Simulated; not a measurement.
# CuI, a composed functional: a self-consistent calculation at fixed positions

Program: an electronic-structure code (development build), plane waves with its own PAW datasets. The cell is a known structure type with other elements put in, at an estimated volume. It was generated, and needn't be a real material.

## Input

Lengths are in Å, energies in eV and positions fractional. Keys for the starting density, mixing and convergence are left out.

```yaml
crystal:
  lattice:
    - [0.0, 3.028712, 3.028712]
    - [3.028712, 0.0, 3.028712]
    - [3.028712, 3.028712, 0.0]
  atoms:
    - { symbol: Cu, position: [0.0, 0.0, 0.0] }
    - { symbol: I, position: [0.5, 0.5, 0.5] }
kpoints:
  mp_grid: { grid: [3, 3, 3], shift: [0, 0, 0] }
magnetization:
  spin_polarized: false
scf:
  occupations: { method: fermi_dirac }
hamiltonian:
  pseudopotentials: { kind: paw }
  xc:
    exchange: pbe
    correlation: pbe
    exx: { coeff: 0.486, omega: 0.26 }
basis:
  ecutwfc: 420
```

## Result

The hybrid ran on the mesh above. Its free energy and density were then corrected to a 5×5×5 mesh, by adding the change that a PBE run showed between the two meshes.

- Free energy: -14146.0295 eV per cell, -7073.0147 eV per atom (its zero depends on the PAW datasets)
- Valence electrons: 36
- k-points at the start of the run: 4
- Spin: not polarised

Electrons near each atom are the smooth valence density's integral over a sphere (radii in Å: Cu 1.40, I 1.40). The spheres may overlap, only waves up to 11 Å⁻¹ are summed, and the values aren't ionic charges.

| Atom | Electrons |
|---|---|
| Cu 1 | 18.01 |
| I 2 | 15.09 |

Long-wave Fourier components of the smooth valence density, as its integral over the cell times exp(-iG·r), in electrons:

| h k l | d, Å | Re | Im |
|---|---|---|---|
| 0 0 1 | 3.497 | 4.13 | 0.00 |
| 0 1 0 | 3.497 | 4.13 | 0.00 |
| 1 0 0 | 3.497 | 4.13 | 0.00 |
| 1 1 1 | 3.497 | 4.13 | 0.00 |
| 0 1 1 | 3.029 | 24.9 | 0.00 |
| 1 0 1 | 3.029 | 24.9 | 0.00 |
| 1 1 0 | 3.029 | 24.9 | 0.00 |
| 0 1 -1 | 2.142 | 19.3 | 0.00 |
| 1 0 -1 | 2.142 | 19.3 | 0.00 |
| 1 1 2 | 2.142 | 19.3 | 0.00 |
| 1 -1 0 | 2.142 | 19.3 | 0.00 |
| 1 2 1 | 2.142 | 19.3 | 0.00 |
| 2 1 1 | 2.142 | 19.3 | 0.00 |
| 1 1 -1 | 1.826 | 5.14 | 0.00 |

This state isn't known to be the ground state.
